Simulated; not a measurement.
# CoBr2, PBE: a self-consistent calculation at fixed positions

Program: an electronic-structure code (development build), plane waves with its own PAW datasets. The cell is a known structure type with other elements put in, at an estimated volume. It was generated, and needn't be a real material.

## Input

Lengths are in Å, energies in eV and positions fractional. Keys for the starting density, mixing and convergence are left out.

```yaml
crystal:
  lattice:
    - [1.053182, -3.50711, 0.0]
    - [0.0, 1.911686, -3.12322]
    - [6.365947, 0.0, 0.0]
  atoms:
    - { symbol: Co, position: [0.0, 0.0, 0.0] }
    - { symbol: Br, position: [0.5, 0.75, 0.75] }
    - { symbol: Br, position: [0.5, 0.25, 0.25] }
kpoints:
  mp_grid: { grid: [6, 6, 3], shift: [0.5, 0.0, 0.0] }
magnetization:
  spin_polarized: false
scf:
  occupations: { method: fermi_dirac }
  lower_state_search: "off"
hamiltonian:
  pseudopotentials: { kind: paw }
  xc: pbe
basis:
  ecutwfc: 420
```

## Result

- Free energy: -10692.7821 eV per cell, -3564.2607 eV per atom (its zero depends on the PAW datasets)
- Energy extrapolated to zero smearing: -10692.6988 eV per cell
- Valence electrons: 31
- k-points at the start of the run: 33
- Spin: not polarised

Electrons near each atom are the smooth valence density's integral over a sphere (radii in Å: Co 1.39, Br 1.40). The spheres may overlap, only waves up to 11 Å⁻¹ are summed, and the values aren't ionic charges.

| Atom | Electrons |
|---|---|
| Co 1 | 16.22 |
| Br 2 | 6.06 |
| Br 3 | 6.06 |

Long-wave Fourier components of the smooth valence density, as the integral over the cell of the density times exp(-iG·r), in electrons:

| h k l | d, Å | Re | Im |
|---|---|---|---|
| 0 0 1 | 6.005 | 15.5 | 0.00 |
| 0 1 0 | 3.123 | 12.8 | 0.00 |
| 1 -1 0 | 3.123 | 12.8 | 0.00 |
| 1 0 1 | 3.123 | 12.8 | 0.00 |
| 0 0 2 | 3.002 | 6.92 | 0.00 |
| 0 1 1 | 2.991 | 6.91 | 0.00 |
| 1 -1 1 | 2.991 | 6.91 | 0.00 |
| 1 0 0 | 2.991 | 6.91 | 0.00 |
| 0 1 -1 | 2.593 | 15.6 | 0.00 |
| 1 0 2 | 2.593 | 15.6 | 0.00 |
| 1 -1 -1 | 2.593 | 15.6 | 0.00 |
| 0 1 2 | 2.380 | 10.9 | 0.00 |
| 1 0 -1 | 2.380 | 10.9 | 0.00 |
| 1 -1 2 | 2.380 | 10.9 | 0.00 |

This state isn't known to be the ground state. Spin polarisation was switched off, and a magnetic state may lie much lower.
